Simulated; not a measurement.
# Zn2S, PBE: a self-consistent calculation at fixed positions

Program: an electronic-structure code (development build), plane waves with its own PAW datasets. The cell is a crystal's, with a point defect. It was generated, and needn't be a real material.

## Input

Lengths are in Å, energies in eV and positions fractional. Keys for the starting density, mixing and convergence are left out.

```yaml
crystal:
  lattice:
    - [3.968598, -0.02398, -0.0388]
    - [-2.005066, 3.284304, 0.125912]
    - [-0.063612, 0.201637, 6.447288]
  atoms:
    - { symbol: Zn, position: [0.315831, 0.643, 0.994361] }
    - { symbol: Zn, position: [0.694924, 0.376395, 0.510982] }
    - { symbol: S, position: [0.644649, 0.308431, 0.878804] }
kpoints:
  mp_grid: { grid: [5, 6, 3], shift: [0.0, 0.0, 0.5] }
magnetization:
  spin_polarized: false
scf:
  occupations: { method: gaussian, width: 0.1249 }
  lower_state_search: "off"
hamiltonian:
  pseudopotentials: { kind: paw }
  xc: pbe
basis:
  ecutwfc: 420
```

## Result

- Free energy: -7539.9376 eV per cell, -2513.3125 eV per atom (its zero depends on the PAW datasets)
- Energy extrapolated to zero smearing: -7539.9367 eV per cell
- Valence electrons: 30
- k-points at the start of the run: 46
- Spin: not polarised

Electrons near each atom are the smooth valence density's integral over a sphere (radii in Å: Zn 1.40, S 1.32). The spheres may overlap, only waves up to 11 Å⁻¹ are summed, and the values aren't ionic charges.

| Atom | Electrons |
|---|---|
| Zn 1 | 11.18 |
| Zn 2 | 10.92 |
| S 3 | 5.41 |

Long-wave Fourier components of the smooth valence density, as its integral over the cell times exp(-iG·r), in electrons:

| h k l | d, Å | Re | Im |
|---|---|---|---|
| 0 0 1 | 6.436 | 3.58 | 4.53 |
| 1 -1 0 | 3.409 | -9.56 | -3.03 |
| 1 0 0 | 3.374 | -8.53 | 2.78 |
| 0 1 0 | 3.267 | -12.8 | -2.14 |
| 0 0 2 | 3.218 | 17.4 | 2.52 |
| 1 -1 -1 | 3.076 | -3.30 | 14.9 |
| 1 0 1 | 3.009 | -3.39 | -15.5 |
| 0 1 1 | 2.991 | 1.95 | 9.39 |
| 1 0 -1 | 2.968 | -0.06 | -12.6 |
| 1 -1 1 | 2.953 | 0.37 | 12.0 |
| 0 1 -1 | 2.841 | -1.54 | 11.6 |
| 1 -1 -2 | 2.400 | -6.42 | 0.50 |
| 0 1 2 | 2.369 | -9.44 | 0.42 |
| 1 0 2 | 2.349 | -5.09 | -0.63 |

This state isn't known to be the ground state.
